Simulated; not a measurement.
# BeO3Fe2, BLYP: a self-consistent calculation at fixed positions

Program: an electronic-structure code (development build), plane waves with its own PAW datasets. The cell is a known structure type with other elements put in, then strained and with its atoms displaced. It was generated, and needn't be a real material.

## Input

Lengths are in Å, energies in eV and positions fractional. Keys for the starting density, mixing and convergence are left out.

```yaml
crystal:
  lattice:
    - [2.795404, 0.001357, -0.007247]
    - [-1.396527, 2.454215, -0.033002]
    - [-0.018499, -0.107956, 6.98549]
  atoms:
    - { symbol: Be, position: [0.975923, 0.979906, 0.494995] }
    - { symbol: O, position: [0.311731, 0.646391, 0.664743] }
    - { symbol: O, position: [0.668559, 0.367571, 0.321684] }
    - { symbol: O, position: [0.998453, 0.991606, 0.997494] }
    - { symbol: Fe, position: [0.357605, 0.619768, 0.155216] }
    - { symbol: Fe, position: [0.684996, 0.331698, 0.82166] }
kpoints:
  mp_grid: { grid: [7, 7, 3], shift: [0.0, 0.5, 0.5] }
magnetization:
  spin_polarized: false
scf:
  occupations: { method: fermi_dirac }
  lower_state_search: "off"
hamiltonian:
  pseudopotentials: { kind: paw }
  xc: blyp
basis:
  ecutwfc: 420
```

## Result

- Free energy: -10774.8905 eV per cell, -1795.8151 eV per atom (its zero depends on the PAW datasets)
- Energy extrapolated to zero smearing: -10774.8132 eV per cell
- Valence electrons: 52
- k-points at the start of the run: 74
- Spin: not polarised

Electrons near each atom are the smooth valence density's integral over a sphere (radii in Å: Be 1.31, O 0.95, Fe 1.40). The spheres may overlap, only waves up to 11 Å⁻¹ are summed, and the values aren't ionic charges.

| Atom | Electrons |
|---|---|
| Be 1 | 1.99 |
| O 2 | 5.80 |
| O 3 | 5.80 |
| O 4 | 5.85 |
| Fe 5 | 16.86 |
| Fe 6 | 16.59 |

Long-wave Fourier components of the smooth valence density, as its integral over the cell times exp(-iG·r), in electrons:

| h k l | d, Å | Re | Im |
|---|---|---|---|
| 0 0 1 | 6.983 | 13.6 | 0.89 |
| 0 0 2 | 3.491 | -12.1 | -2.04 |
| 0 1 0 | 2.454 | -13.3 | -1.46 |
| 1 0 0 | 2.430 | -9.60 | 1.26 |
| 1 -1 0 | 2.428 | -5.97 | 1.50 |
| 0 1 -1 | 2.337 | -8.57 | -2.08 |
| 0 0 3 | 2.328 | -8.29 | -3.16 |
| 1 0 -1 | 2.309 | 8.39 | -2.02 |
| 1 -1 1 | 2.301 | 11.0 | -3.31 |
| 0 1 1 | 2.293 | 7.80 | 1.80 |
| 1 -1 -1 | 2.286 | -7.10 | 6.96 |
| 1 0 1 | 2.281 | -8.56 | 2.00 |
| 0 1 -2 | 2.037 | -5.07 | 0.27 |
| 1 0 -2 | 2.013 | 25.5 | -4.92 |

This state isn't known to be the ground state.
